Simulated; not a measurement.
# Y2Ge2Pb2, r2SCAN: a self-consistent calculation at fixed positions

Program: an electronic-structure code (development build), plane waves with its own PAW datasets. The cell is a known structure type with other elements put in, at an estimated volume. It was generated, and needn't be a real material.

## Input

Lengths are in Å, energies in eV and positions fractional. Keys for the starting density, mixing and convergence are left out.

```yaml
crystal:
  lattice:
    - [4.439356, 0.0, 0.0]
    - [2.219678, -5.721272, 0.0]
    - [0.0, 0.0, -6.31817]
  atoms:
    - { symbol: "Y", position: [0.3099, 0.3802, 0.75] }
    - { symbol: "Y", position: [0.6901, 0.6198, 0.25] }
    - { symbol: Ge, position: [0.6058, 0.7884, 0.75] }
    - { symbol: Ge, position: [0.3942, 0.2116, 0.25] }
    - { symbol: Pb, position: [0.0, 0.0, 0.0] }
    - { symbol: Pb, position: [0.0, 0.0, 0.5] }
kpoints:
  mp_grid: { grid: [4, 3, 3], shift: [0.5, 0.5, 0.5] }
magnetization:
  spin_polarized: false
scf:
  occupations: { method: fermi_dirac, width: 0.121 }
  lower_state_search: "off"
hamiltonian:
  pseudopotentials: { kind: paw }
  xc: r2scan
basis:
  ecutwfc: 500
```

## Result

- Free energy: -40169.1064 eV per cell, -6694.8511 eV per atom (its zero depends on the PAW datasets)
- Energy extrapolated to zero smearing: -40169.0361 eV per cell
- Valence electrons: 78
- k-points at the start of the run: 12
- Spin: not polarised

Electrons near each atom are the smooth valence density's integral over a sphere (radii in Å: Y 1.40, Ge 1.40, Pb 1.40). The spheres may overlap, only waves up to 11 Å⁻¹ are summed, and the values aren't ionic charges.

| Atom | Electrons |
|---|---|
| Y 1 | 8.70 |
| Y 2 | 8.70 |
| Ge 3 | 12.88 |
| Ge 4 | 12.88 |
| Pb 5 | 12.13 |
| Pb 6 | 12.13 |

Long-wave Fourier components of the smooth valence density, as its integral over the cell times exp(-iG·r), in electrons:

| h k l | d, Å | Re | Im |
|---|---|---|---|
| 0 1 0 | 5.721 | 16.5 | 0.00 |
| 0 1 1 | 4.241 | -12.4 | 0.00 |
| 0 1 -1 | 4.241 | 12.4 | 0.00 |
| 1 0 0 | 4.139 | -3.42 | 0.00 |
| 1 1 0 | 4.139 | -3.41 | 0.00 |
| 1 0 1 | 3.462 | -1.92 | 0.00 |
| 1 0 -1 | 3.462 | 1.92 | 0.00 |
| 1 1 1 | 3.462 | 1.92 | 0.00 |
| 1 1 -1 | 3.462 | -1.92 | 0.00 |
| 0 0 2 | 3.159 | -15.0 | 0.00 |
| 1 2 0 | 2.893 | 31.2 | 0.00 |
| 1 -1 0 | 2.893 | 31.1 | 0.00 |
| 0 2 0 | 2.861 | -1.86 | 0.00 |
| 0 1 2 | 2.765 | 16.1 | 0.00 |

This state isn't known to be the ground state.
